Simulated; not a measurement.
# B3Pt9Li3, PBE: a self-consistent calculation at fixed positions

Program: an electronic-structure code (development build), plane waves with its own PAW datasets. The cell is a slab in vacuum. It was generated, and needn't be a real material.

## Input

Lengths are in Å, energies in eV and positions fractional. Keys for the starting density, mixing and convergence are left out.

```yaml
crystal:
  lattice:
    - [9.05068, 0.0, 0.0]
    - [4.332677, 7.601533, 0.0]
    - [0.0, 0.0, 11.427719]
  atoms:
    - { symbol: B, position: [0.977702, 0.009693, 0.048415] }
    - { symbol: B, position: [0.303254, 0.327902, 0.163397] }
    - { symbol: B, position: [0.659205, 0.646663, 0.179922] }
    - { symbol: Pt, position: [0.47408, 0.372847, 0.061225] }
    - { symbol: Pt, position: [0.339309, 0.152394, 0.063496] }
    - { symbol: Pt, position: [0.160606, 0.515482, 0.062657] }
    - { symbol: Pt, position: [0.846083, 0.670476, 0.063657] }
    - { symbol: Pt, position: [0.4948, 0.828263, 0.06205] }
    - { symbol: Pt, position: [0.649732, 0.505928, 0.053398] }
    - { symbol: Li, position: [0.334453, 0.63536, 0.185027] }
    - { symbol: Li, position: [0.679272, 0.985491, 0.192567] }
    - { symbol: Li, position: [0.969123, 0.336143, 0.170699] }
    - { symbol: Pt, position: [0.831064, 0.176823, 0.200087] }
    - { symbol: Pt, position: [0.159686, 0.002452, 0.196176] }
    - { symbol: Pt, position: [0.999374, 0.796067, 0.175743] }
kpoints:
  mp_grid: { grid: [3, 3, 1], shift: [0.0, 0.0, 0.0] }
magnetization:
  spin_polarized: false
scf:
  occupations: { method: fermi_dirac }
  lower_state_search: "off"
hamiltonian:
  pseudopotentials: { kind: paw }
  xc: pbe
basis:
  ecutwfc: 420
```

## Result

- Free energy: -113778.3017 eV per cell, -7585.2201 eV per atom (its zero depends on the PAW datasets)
- Energy extrapolated to zero smearing: -113778.0984 eV per cell
- Valence electrons: 180
- k-points at the start of the run: 5
- Spin: not polarised

Electrons near each atom are the smooth valence density's integral over a sphere (radii in Å: B 1.15, Pt 1.40, Li 1.40). The spheres may overlap, only waves up to 11 Å⁻¹ are summed, and the values aren't ionic charges.

| Atom | Electrons |
|---|---|
| B 1 | 2.31 |
| B 2 | 3.58 |
| B 3 | 2.96 |
| Pt 4 | 17.17 |
| Pt 5 | 17.23 |
| Pt 6 | 17.37 |
| Pt 7 | 17.05 |
| Pt 8 | 17.13 |
| Pt 9 | 17.28 |
| Li 10 | 2.79 |
| Li 11 | 2.61 |
| Li 12 | 2.88 |
| Pt 13 | 16.89 |
| Pt 14 | 16.82 |
| Pt 15 | 17.02 |

Long-wave Fourier components of the smooth valence density, as the integral over the cell of the density times exp(-iG·r), in electrons:

| h k l | d, Å | Re | Im |
|---|---|---|---|
| 0 0 1 | 11.428 | 124 | -101 |
| 1 0 0 | 7.863 | 0.91 | -2.93 |
| 1 1 0 | 7.690 | 1.26 | 1.53 |
| 0 1 0 | 7.601 | -7.08 | 6.33 |
| 1 0 1 | 6.478 | -16.9 | -20.6 |
| 1 0 -1 | 6.478 | -14.8 | 13.6 |
| 1 1 1 | 6.380 | -13.7 | -12.0 |
| 1 1 -1 | 6.380 | -15.4 | 17.0 |
| 0 1 1 | 6.329 | -19.3 | -4.84 |
| 0 1 -1 | 6.329 | -23.3 | 18.9 |
| 0 0 2 | 5.714 | 27.4 | -107 |
| 1 0 2 | 4.622 | -42.2 | -3.91 |
| 1 0 -2 | 4.622 | -34.7 | -1.91 |
| 1 1 2 | 4.586 | -29.9 | 4.53 |

This state isn't known to be the ground state.
